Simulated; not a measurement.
# Ga6Sb2, r2SCAN with spin-orbit coupling: a self-consistent calculation at fixed positions

Program: an electronic-structure code (development build), plane waves with its own PAW datasets. The cell is a known structure type with other elements put in, at an estimated volume. It was generated, and needn't be a real material.

## Input

Lengths are in Å, energies in eV and positions fractional. Keys for the starting density, mixing and convergence are left out.

```yaml
crystal:
  lattice:
    - [5.149137, 0.0, 0.0]
    - [0.0, 5.149137, 0.0]
    - [0.0, 0.0, 5.149137]
  atoms:
    - { symbol: Ga, position: [0.25, 0.0, 0.5] }
    - { symbol: Ga, position: [0.5, 0.75, 0.0] }
    - { symbol: Ga, position: [0.75, 0.0, 0.5] }
    - { symbol: Ga, position: [0.5, 0.25, 0.0] }
    - { symbol: Ga, position: [0.0, 0.5, 0.75] }
    - { symbol: Ga, position: [0.0, 0.5, 0.25] }
    - { symbol: Sb, position: [0.0, 0.0, 0.0] }
    - { symbol: Sb, position: [0.5, 0.5, 0.5] }
kpoints:
  mp_grid: { grid: [4, 4, 4], shift: [0.0, 0.0, 0.0] }
magnetization:
  noncollinear: true
  spin_orbit: true
scf:
  occupations: { method: fermi_dirac, width: 0.0288 }
hamiltonian:
  pseudopotentials: { kind: paw_fr }
  xc: r2scan
basis:
  ecutwfc: 500
```

## Result

- Free energy: -35699.4877 eV per cell, -4462.4360 eV per atom (its zero depends on the PAW datasets)
- Energy extrapolated to zero smearing: -35699.4836 eV per cell
- Valence electrons: 108
- k-points at the start of the run: 10
- Spin: spinor wavefunctions, with every site's spin moment under 0.01 μB

Electrons near each atom are the smooth valence density's integral over a sphere (radii in Å: Ga 1.40, Sb 1.40). The spheres may overlap, only waves up to 11 Å⁻¹ are summed, and the values aren't ionic charges.

| Atom | Electrons |
|---|---|
| Ga 1 | 12.21 |
| Ga 2 | 12.21 |
| Ga 3 | 12.21 |
| Ga 4 | 12.21 |
| Ga 5 | 12.21 |
| Ga 6 | 12.21 |
| Sb 7 | 13.20 |
| Sb 8 | 13.20 |

Long-wave Fourier components of the smooth valence density, as its integral over the cell times exp(-iG·r), in electrons:

| h k l | d, Å | Re | Im |
|---|---|---|---|
| 0 1 1 | 3.641 | 0.44 | 0.00 |
| 0 1 -1 | 3.641 | 0.44 | 0.00 |
| 1 0 1 | 3.641 | 0.44 | 0.00 |
| 1 0 -1 | 3.641 | 0.44 | 0.00 |
| 1 1 0 | 3.641 | 0.44 | 0.00 |
| 1 -1 0 | 3.641 | 0.44 | 0.00 |
| 0 0 2 | 2.575 | 32.1 | 0.00 |
| 0 2 0 | 2.575 | 32.1 | 0.00 |
| 2 0 0 | 2.575 | 32.1 | 0.00 |
| 0 1 2 | 2.303 | 30.7 | 0.00 |
| 0 1 -2 | 2.303 | 30.7 | 0.00 |
| 0 2 1 | 2.303 | -30.7 | 0.00 |
| 0 2 -1 | 2.303 | -30.7 | 0.00 |
| 1 0 2 | 2.303 | -30.7 | 0.00 |

This state isn't known to be the ground state.
